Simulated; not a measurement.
# Si4Pb4La2, PBEsol: a self-consistent calculation at fixed positions

Program: an electronic-structure code (development build), plane waves with its own PAW datasets. The cell is a known structure type with other elements put in, then strained and with its atoms displaced. It was generated, and needn't be a real material.

## Input

Lengths are in Å, energies in eV and positions fractional. Keys for the starting density, mixing and convergence are left out.

```yaml
crystal:
  lattice:
    - [0.161301, 4.639572, -0.082119]
    - [4.663405, 0.164828, -0.135097]
    - [2.747848, 2.61059, -11.719215]
  atoms:
    - { symbol: Si, position: [0.593938, 0.363132, 0.280358] }
    - { symbol: Si, position: [0.369866, 0.624871, 0.716066] }
    - { symbol: Pb, position: [0.985396, 0.721286, 0.577189] }
    - { symbol: Pb, position: [0.024666, 0.276716, 0.425821] }
    - { symbol: Pb, position: [0.48636, 0.224593, 0.555509] }
    - { symbol: Pb, position: [0.532464, 0.789968, 0.427059] }
    - { symbol: La, position: [0.175886, 0.920752, 0.172465] }
    - { symbol: La, position: [0.824786, 0.069208, 0.841542] }
    - { symbol: Si, position: [0.740561, 0.459574, 0.070278] }
    - { symbol: Si, position: [0.288617, 0.537226, 0.932948] }
kpoints:
  mp_grid: { grid: [4, 4, 2], shift: [0.0, 0.5, 0.0] }
magnetization:
  spin_polarized: false
scf:
  occupations: { method: fermi_dirac, width: 0.0178 }
  lower_state_search: "off"
hamiltonian:
  pseudopotentials: { kind: paw }
  xc: pbesol
basis:
  ecutwfc: 420
```

## Result

- Free energy: -61824.5288 eV per cell, -6182.4529 eV per atom (its zero depends on the PAW datasets)
- Energy extrapolated to zero smearing: -61824.5248 eV per cell
- Valence electrons: 94
- k-points at the start of the run: 16
- Spin: not polarised

Electrons near each atom are the smooth valence density's integral over a sphere (radii in Å: Si 1.40, Pb 1.40, La 1.40). The spheres may overlap, only waves up to 11 Å⁻¹ are summed, and the values aren't ionic charges.

| Atom | Electrons |
|---|---|
| Si 1 | 3.25 |
| Si 2 | 3.17 |
| Pb 3 | 12.34 |
| Pb 4 | 12.39 |
| Pb 5 | 12.41 |
| Pb 6 | 12.39 |
| La 7 | 8.10 |
| La 8 | 8.09 |
| Si 9 | 3.07 |
| Si 10 | 3.04 |

Long-wave Fourier components of the smooth valence density, as its integral over the cell times exp(-iG·r), in electrons:

| h k l | d, Å | Re | Im |
|---|---|---|---|
| 0 0 1 | 11.591 | -32.6 | -1.66 |
| 0 0 2 | 5.796 | 20.0 | 1.99 |
| 0 1 1 | 4.609 | 1.91 | -0.23 |
| 1 0 1 | 4.568 | -1.73 | 1.36 |
| 1 0 0 | 4.511 | 1.87 | 0.19 |
| 0 1 0 | 4.510 | 4.86 | 0.02 |
| 0 1 2 | 4.086 | 2.58 | -0.58 |
| 1 0 2 | 4.029 | -9.53 | -0.36 |
| 1 0 -1 | 3.915 | 7.88 | -1.01 |
| 0 1 -1 | 3.889 | 1.77 | 1.33 |
| 0 0 3 | 3.864 | -17.3 | 0.56 |
| 1 1 1 | 3.399 | -5.25 | 0.10 |
| 0 1 3 | 3.379 | -10.9 | 2.95 |
| 1 0 3 | 3.331 | -0.89 | 0.97 |

This state isn't known to be the ground state.
